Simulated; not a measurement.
# Si2Al3Dy2, r2SCAN: a self-consistent calculation at fixed positions

Program: an electronic-structure code (development build), plane waves with its own PAW datasets. The cell matches entry 1535329 of the Crystallography Open Database, at 1.012 times its volume per atom.

## Input

Lengths are in Å, energies in eV and positions fractional. Keys for the starting density, mixing and convergence are left out.

```yaml
crystal:
  lattice:
    - [5.0821102, 2.01978085, 0.0]
    - [5.0821102, -2.01978085, 0.0]
    - [1.25465286, 0.0, -6.48118159]
  atoms:
    - { symbol: Si, position: [0.0933, 0.0933, 0.3604] }
    - { symbol: Si, position: [0.9067, 0.9067, 0.6396] }
    - { symbol: Al, position: [0.3055, 0.3055, 0.8658] }
    - { symbol: Al, position: [0.6945, 0.6945, 0.1342] }
    - { symbol: Dy, position: [0.61961, 0.61961, 0.67754], spin: 5.0 }
    - { symbol: Dy, position: [0.38039, 0.38039, 0.32246], spin: -5.0 }
    - { symbol: Al, position: [0.0, 0.0, 0.0] }
kpoints:
  mp_grid: { grid: [5, 5, 3], shift: [0.0, 0.0, 0.5] }
magnetization:
  spin_polarized: true
scf:
  occupations: { method: methfessel_paxton, width: 0.0833 }
hamiltonian:
  pseudopotentials: { kind: paw }
  xc: r2scan
basis:
  ecutwfc: 500
```

## Result

- Free energy: -24139.5586 eV per cell, -3448.5084 eV per atom (its zero depends on the PAW datasets)
- Energy extrapolated to zero smearing: -24139.5595 eV per cell
- Valence electrons: 57
- k-points at the start of the run: 24
- Spin: collinear
- Total spin moment of the cell: about 0.0 μB

Electrons near each atom are the smooth valence density's integral over a sphere (radii in Å: Si 1.40, Al 1.40, Dy 1.40). The spheres may overlap, only waves up to 11 Å⁻¹ are summed, and the values aren't ionic charges. The spin moments are the program's own, from other spheres that don't overlap.

| Atom | Electrons | Spin moment, μB |
|---|---|---|
| Si 1 | 3.55 | 0.00 |
| Si 2 | 3.55 | 0.00 |
| Al 3 | 2.10 | 0.00 |
| Al 4 | 2.10 | 0.00 |
| Dy 5 | 17.87 | 4.91 |
| Dy 6 | 17.87 | -4.91 |
| Al 7 | 2.05 | 0.00 |

Long-wave Fourier components of the smooth valence density, as its integral over the cell times exp(-iG·r), in electrons:

| h k l | d, Å | Re | Im |
|---|---|---|---|
| 0 0 1 | 6.481 | -14.5 | 0.00 |
| 1 1 0 | 4.989 | 3.29 | 0.00 |
| 1 1 1 | 4.376 | 21.4 | 0.00 |
| 0 1 0 | 3.744 | -17.8 | 0.00 |
| 1 0 0 | 3.744 | -17.8 | 0.00 |
| 1 1 -1 | 3.634 | -23.8 | 0.00 |
| 0 1 1 | 3.347 | -9.23 | 0.00 |
| 1 0 1 | 3.347 | -9.23 | 0.00 |
| 0 0 2 | 3.241 | -16.2 | 0.00 |
| 0 1 -1 | 3.147 | 23.4 | 0.00 |
| 1 0 -1 | 3.147 | 23.4 | 0.00 |
| 1 1 2 | 2.990 | -18.9 | 0.00 |
| 1 2 0 | 2.568 | 14.1 | 0.00 |
| 2 1 0 | 2.568 | 14.1 | 0.00 |

This state isn't known to be the ground state. An open f shell has many self-consistent states, and a run often ends in a higher one.
